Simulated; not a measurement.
# Dy2S8P2, a composed functional: a self-consistent calculation at fixed positions

Program: an electronic-structure code (development build), plane waves with its own PAW datasets. The cell is a known structure type with other elements put in, at an estimated volume. It was generated, and needn't be a real material.

## Input

Lengths are in Å, energies in eV and positions fractional. Keys for the starting density, mixing and convergence are left out.

```yaml
crystal:
  lattice:
    - [5.727366, 3.821756, 0.0]
    - [5.727366, -3.821756, 0.0]
    - [0.212246, 0.0, -6.466218]
  atoms:
    - { symbol: Dy, position: [0.5095, 0.4905, 0.0] }
    - { symbol: S, position: [0.8878, 0.3728, 0.8548] }
    - { symbol: S, position: [0.6272, 0.1122, 0.1452] }
    - { symbol: S, position: [0.3656, 0.8468, 0.8066] }
    - { symbol: S, position: [0.1532, 0.6344, 0.1934] }
    - { symbol: S, position: [0.6595, 0.6099, 0.3007] }
    - { symbol: S, position: [0.3901, 0.3405, 0.6993] }
    - { symbol: Dy, position: [0.0, 0.0, 0.0] }
    - { symbol: P, position: [0.5559, 0.0383, 0.8345] }
    - { symbol: P, position: [0.9617, 0.4441, 0.1655] }
    - { symbol: S, position: [0.1251, 0.1419, 0.2993] }
    - { symbol: S, position: [0.8581, 0.8749, 0.7007] }
kpoints:
  mp_grid: { grid: [3, 3, 3], shift: [0.5, 0.5, 0.0] }
magnetization:
  spin_polarized: false
scf:
  occupations: { method: gaussian, width: 0.0128 }
  lower_state_search: "off"
hamiltonian:
  pseudopotentials: { kind: paw }
  xc: { exchange: { b88: 0.52, pbe: 0.48 }, correlation: pbe }
total_charge: 1
basis:
  ecutwfc: 420
```

## Result

- Free energy: -29994.2447 eV per cell, -2499.5204 eV per atom (its zero depends on the PAW datasets)
- Energy extrapolated to zero smearing: -29994.2417 eV per cell
- Valence electrons: 97
- k-points at the start of the run: 10
- Spin: not polarised

Electrons near each atom are the smooth valence density's integral over a sphere (radii in Å: Dy 1.40, S 1.32, P 1.39). The spheres may overlap, only waves up to 11 Å⁻¹ are summed, and the values aren't ionic charges.

| Atom | Electrons |
|---|---|
| Dy 1 | 18.18 |
| S 2 | 5.37 |
| S 3 | 5.37 |
| S 4 | 5.37 |
| S 5 | 5.37 |
| S 6 | 5.31 |
| S 7 | 5.31 |
| Dy 8 | 18.19 |
| P 9 | 4.97 |
| P 10 | 4.97 |
| S 11 | 5.32 |
| S 12 | 5.32 |

Long-wave Fourier components of the smooth valence density, as its integral over the cell times exp(-iG·r), in electrons:

| h k l | d, Å | Re | Im |
|---|---|---|---|
| 0 0 1 | 6.466 | 42.6 | 0.00 |
| 0 1 0 | 6.357 | 0.14 | -3.73 |
| 1 0 0 | 6.357 | 0.14 | 3.73 |
| 1 1 0 | 5.724 | 27.6 | 0.00 |
| 0 1 1 | 4.575 | -0.25 | 3.56 |
| 1 0 1 | 4.575 | -0.25 | -3.56 |
| 0 1 -1 | 4.492 | 0.48 | -8.73 |
| 1 0 -1 | 4.492 | 0.48 | 8.73 |
| 1 1 1 | 4.358 | 25.3 | 0.00 |
| 1 1 -1 | 4.218 | 33.5 | 0.00 |
| 1 -1 0 | 3.822 | 24.2 | -1.13 |
| 1 2 0 | 3.414 | -0.19 | 5.53 |
| 2 1 0 | 3.414 | -0.19 | -5.53 |
| 1 -1 1 | 3.290 | 15.5 | -0.40 |

This state isn't known to be the ground state.
